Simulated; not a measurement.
# Y2MoMnO6, RPBE: a self-consistent calculation at fixed positions

Program: an electronic-structure code (development build), plane waves with its own PAW datasets. The cell is a known structure type with other elements put in, at an estimated volume. It was generated, and needn't be a real material.

## Input

Lengths are in Å, energies in eV and positions fractional. Keys for the starting density, mixing and convergence are left out.

```yaml
crystal:
  lattice:
    - [0.0, 5.45906, 0.0]
    - [5.45906, 0.0, 0.0]
    - [2.72953, 2.72953, -3.873083]
  atoms:
    - { symbol: "Y", position: [0.75, 0.25, 0.5] }
    - { symbol: "Y", position: [0.25, 0.75, 0.5] }
    - { symbol: Mo, position: [0.5, 0.5, 0.0] }
    - { symbol: Mn, position: [0.0, 0.0, 0.0] }
    - { symbol: O, position: [0.235, 0.235, 0.53] }
    - { symbol: O, position: [0.765, 0.765, 0.47] }
    - { symbol: O, position: [0.248, 0.248, 0.0] }
    - { symbol: O, position: [0.248, 0.752, 0.0] }
    - { symbol: O, position: [0.752, 0.752, 0.0] }
    - { symbol: O, position: [0.752, 0.248, 0.0] }
kpoints:
  mp_grid: { grid: [4, 4, 5], shift: [0.5, 0.5, 0.5] }
magnetization:
  spin_polarized: false
scf:
  occupations: { method: fermi_dirac }
  lower_state_search: "off"
hamiltonian:
  pseudopotentials: { kind: paw }
  xc: rpbe
basis:
  ecutwfc: 420
```

## Result

- Free energy: -19998.6429 eV per cell, -1999.8643 eV per atom (its zero depends on the PAW datasets)
- Energy extrapolated to zero smearing: -19998.5185 eV per cell
- Valence electrons: 87
- k-points at the start of the run: 26
- Spin: not polarised

Electrons near each atom are the smooth valence density's integral over a sphere (radii in Å: Y 1.40, Mo 1.40, Mn 1.40, O 0.95). The spheres may overlap, only waves up to 11 Å⁻¹ are summed, and the values aren't ionic charges.

| Atom | Electrons |
|---|---|
| Y 1 | 8.64 |
| Y 2 | 8.64 |
| Mo 3 | 13.61 |
| Mn 4 | 16.37 |
| O 5 | 5.75 |
| O 6 | 5.75 |
| O 7 | 5.76 |
| O 8 | 5.76 |
| O 9 | 5.76 |
| O 10 | 5.76 |

Long-wave Fourier components of the smooth valence density, as its integral over the cell times exp(-iG·r), in electrons:

| h k l | d, Å | Re | Im |
|---|---|---|---|
| 0 1 0 | 4.462 | 3.37 | 0.00 |
| 0 1 1 | 4.462 | 3.37 | 0.00 |
| 1 0 0 | 4.462 | 3.37 | 0.00 |
| 1 0 1 | 4.462 | 3.37 | 0.00 |
| 0 0 1 | 3.873 | 18.4 | 0.00 |
| 1 1 1 | 3.860 | 18.2 | 0.00 |
| 1 -1 0 | 3.860 | 18.2 | 0.00 |
| 1 1 0 | 2.734 | 17.7 | 0.00 |
| 1 -1 1 | 2.734 | 17.7 | 0.00 |
| 1 -1 -1 | 2.734 | 17.7 | 0.00 |
| 1 1 2 | 2.734 | 17.7 | 0.00 |
| 0 2 1 | 2.729 | 17.5 | 0.00 |
| 2 0 1 | 2.729 | 17.5 | 0.00 |
| 0 1 2 | 2.334 | 1.19 | 0.00 |

This state isn't known to be the ground state.
